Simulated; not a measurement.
# P3Si2Mg2, r2SCAN: a self-consistent calculation at fixed positions

Program: an electronic-structure code (development build), plane waves with its own PAW datasets. The cell is a crystal's, with a point defect. It was generated, and needn't be a real material.

## Input

Lengths are in Å, energies in eV and positions fractional. Keys for the starting density, mixing and convergence are left out.

```yaml
crystal:
  lattice:
    - [-0.127783, 5.813176, -0.201924]
    - [5.452572, -0.127783, -0.079808]
    - [2.732727, 3.020647, -5.277347]
  atoms:
    - { symbol: P, position: [0.697476, 0.116587, 0.271098] }
    - { symbol: P, position: [0.874499, 0.923714, 0.75219] }
    - { symbol: P, position: [0.066802, 0.64991, 0.280727] }
    - { symbol: Si, position: [0.027815, 0.005288, 0.032433] }
    - { symbol: Si, position: [0.793747, 0.237691, 0.481473] }
    - { symbol: Mg, position: [0.277932, 0.750621, 0.500409] }
    - { symbol: Mg, position: [0.515965, 0.538555, 0.018922] }
kpoints:
  mp_grid: { grid: [4, 4, 4], shift: [0.5, 0.0, 0.5] }
magnetization:
  spin_polarized: false
scf:
  occupations: { method: methfessel_paxton, width: 0.2652 }
  lower_state_search: "off"
hamiltonian:
  pseudopotentials: { kind: paw }
  xc: r2scan
basis:
  ecutwfc: 500
```

## Result

- Free energy: -7407.5089 eV per cell, -1058.2156 eV per atom (its zero depends on the PAW datasets)
- Energy extrapolated to zero smearing: -7407.5009 eV per cell
- Valence electrons: 43
- k-points at the start of the run: 32
- Spin: not polarised

Electrons near each atom are the smooth valence density's integral over a sphere (radii in Å: P 1.39, Si 1.40, Mg 1.40). The spheres may overlap, only waves up to 11 Å⁻¹ are summed, and the values aren't ionic charges.

| Atom | Electrons |
|---|---|
| P 1 | 4.99 |
| P 2 | 4.73 |
| P 3 | 4.97 |
| Si 4 | 3.58 |
| Si 5 | 3.87 |
| Mg 6 | 8.93 |
| Mg 7 | 8.99 |

Long-wave Fourier components of the smooth valence density, as its integral over the cell times exp(-iG·r), in electrons:

| h k l | d, Å | Re | Im |
|---|---|---|---|
| 1 0 1 | 5.206 | -5.89 | 7.05 |
| 0 0 1 | 5.125 | -1.20 | -5.22 |
| 1 0 0 | 4.901 | -2.24 | -1.14 |
| 0 1 1 | 4.872 | -7.06 | -1.24 |
| 0 1 0 | 4.750 | -1.80 | 9.93 |
| 1 -1 0 | 4.066 | -2.21 | 3.62 |
| 1 1 1 | 3.880 | 1.64 | -3.38 |
| 1 -1 1 | 3.227 | 16.9 | 4.29 |
| 1 1 2 | 3.201 | 13.1 | -12.0 |
| 1 -1 -1 | 3.145 | 17.3 | -5.15 |
| 1 0 2 | 3.039 | -9.55 | -5.99 |
| 1 1 0 | 2.996 | 16.1 | 1.11 |
| 0 1 2 | 2.935 | -7.03 | 8.06 |
| 2 0 1 | 2.899 | 10.6 | -4.91 |

This state isn't known to be the ground state.
